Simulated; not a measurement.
# La2Se2Ga2, PBE: a self-consistent calculation at fixed positions

Program: an electronic-structure code (development build), plane waves with its own PAW datasets. The cell is a known structure type with other elements put in, at an estimated volume. It was generated, and needn't be a real material.

## Input

Lengths are in Å, energies in eV and positions fractional. Keys for the starting density, mixing and convergence are left out.

```yaml
crystal:
  lattice:
    - [4.316953, 0.0, 0.0]
    - [0.0, 4.316953, 0.0]
    - [0.0, 0.0, 7.477217]
  atoms:
    - { symbol: La, position: [0.25, 0.25, 0.23005] }
    - { symbol: La, position: [0.75, 0.75, 0.76995] }
    - { symbol: Se, position: [0.25, 0.25, 0.6504] }
    - { symbol: Se, position: [0.75, 0.75, 0.3496] }
    - { symbol: Ga, position: [0.75, 0.25, 0.0] }
    - { symbol: Ga, position: [0.25, 0.75, 0.0] }
kpoints:
  mp_grid: { grid: [4, 4, 3], shift: [0.0, 0.0, 0.5] }
magnetization:
  spin_polarized: false
scf:
  occupations: { method: fermi_dirac }
  lower_state_search: "off"
hamiltonian:
  pseudopotentials: { kind: paw }
  xc: pbe
basis:
  ecutwfc: 420
```

## Result

- Free energy: -31008.3467 eV per cell, -5168.0578 eV per atom (its zero depends on the PAW datasets)
- Energy extrapolated to zero smearing: -31008.2907 eV per cell
- Valence electrons: 80
- k-points at the start of the run: 12
- Spin: not polarised

Electrons near each atom are the smooth valence density's integral over a sphere (radii in Å: La 1.40, Se 1.40, Ga 1.40). The spheres may overlap, only waves up to 11 Å⁻¹ are summed, and the values aren't ionic charges.

| Atom | Electrons |
|---|---|
| La 1 | 8.38 |
| La 2 | 8.38 |
| Se 3 | 14.97 |
| Se 4 | 14.97 |
| Ga 5 | 12.20 |
| Ga 6 | 12.20 |

Long-wave Fourier components of the smooth valence density, as its integral over the cell times exp(-iG·r), in electrons:

| h k l | d, Å | Re | Im |
|---|---|---|---|
| 0 0 1 | 7.477 | 9.01 | 0.00 |
| 0 0 2 | 3.739 | 1.85 | 0.00 |
| 0 1 1 | 3.739 | 9.08 | 0.00 |
| 0 1 -1 | 3.739 | -9.08 | 0.00 |
| 1 0 1 | 3.739 | 9.08 | 0.00 |
| 1 0 -1 | 3.739 | -9.08 | 0.00 |
| 1 1 0 | 3.053 | -12.0 | 0.00 |
| 1 -1 0 | 3.053 | 12.0 | 0.00 |
| 0 1 2 | 2.826 | -21.7 | 0.00 |
| 0 1 -2 | 2.826 | 21.7 | 0.00 |
| 1 0 2 | 2.826 | -21.7 | 0.00 |
| 1 0 -2 | 2.826 | 21.7 | 0.00 |
| 1 1 1 | 2.826 | 28.8 | 0.00 |
| 1 1 -1 | 2.826 | 28.8 | 0.00 |

This state isn't known to be the ground state.
